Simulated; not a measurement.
# Se2Na2Cu2, a composed functional: a self-consistent calculation at fixed positions

Program: an electronic-structure code (development build), plane waves with its own PAW datasets. The cell is strained, with displaced atoms. It was generated, and needn't be a real material.

## Input

Lengths are in Å, energies in eV and positions fractional. Keys for the starting density, mixing and convergence are left out.

```yaml
crystal:
  lattice:
    - [4.092021, 0.010951, 0.028583]
    - [0.010951, 4.090201, -0.004823]
    - [0.047546, -0.008023, 6.879162]
  atoms:
    - { symbol: Se, position: [0.251318, 0.244246, 0.726834], spin: 0.0 }
    - { symbol: Se, position: [0.733165, 0.791925, 0.275396], spin: 0.0 }
    - { symbol: Na, position: [0.255889, 0.245896, 0.127839], spin: 0.0 }
    - { symbol: Na, position: [0.770543, 0.718171, 0.855519], spin: 0.0 }
    - { symbol: Cu, position: [0.7268, 0.244721, 0.503724], spin: 1.0 }
    - { symbol: Cu, position: [0.242704, 0.75958, 0.492369], spin: 1.0 }
kpoints:
  mp_grid: { grid: [3, 3, 2], shift: [0, 0, 0] }
magnetization:
  spin_polarized: true
scf:
  occupations: { method: fermi_dirac, width: 0.1062 }
hamiltonian:
  pseudopotentials: { kind: paw }
  xc: { preset: r2scan0, exx: 0.245 }
basis:
  ecutwfc: 500
```

## Result

The hybrid ran on the mesh above. Its free energy and density were then corrected to a 5×5×3 mesh, by adding the change that an r2SCAN run showed between the two meshes.

- Free energy: -27194.5479 eV per cell, -4532.4246 eV per atom (its zero depends on the PAW datasets)
- Valence electrons: 88
- k-points at the start of the run: 10
- Spin: collinear, with every site's spin moment under 0.01 μB

Electrons near each atom are the smooth valence density's integral over a sphere (radii in Å: Se 1.40, Na 1.40, Cu 1.40). The spheres may overlap, only waves up to 11 Å⁻¹ are summed, and the values aren't ionic charges.

| Atom | Electrons |
|---|---|
| Se 1 | 15.17 |
| Se 2 | 15.17 |
| Na 3 | 8.31 |
| Na 4 | 8.31 |
| Cu 5 | 18.45 |
| Cu 6 | 18.43 |

Long-wave Fourier components of the smooth valence density, as the integral over the cell of the density times exp(-iG·r), in electrons:

| h k l | d, Å | Re | Im |
|---|---|---|---|
| 0 0 1 | 6.879 | -29.5 | 0.16 |
| 1 0 0 | 4.092 | -2.42 | -0.29 |
| 0 1 0 | 4.090 | 4.09 | -0.61 |
| 1 0 1 | 3.538 | 14.2 | 1.37 |
| 0 1 -1 | 3.519 | -16.7 | 3.23 |
| 0 1 1 | 3.512 | 11.2 | -4.66 |
| 1 0 -1 | 3.495 | -9.81 | -2.59 |
| 0 0 2 | 3.439 | 6.10 | 0.88 |
| 1 1 0 | 2.901 | -5.69 | 3.37 |
| 1 -1 0 | 2.885 | 4.64 | -2.30 |
| 1 1 1 | 2.680 | -30.7 | -3.63 |
| 1 -1 1 | 2.671 | 38.0 | 2.18 |
| 1 1 -1 | 2.665 | -34.9 | -1.79 |
| 1 0 2 | 2.651 | -16.8 | -0.36 |

This state isn't known to be the ground state.
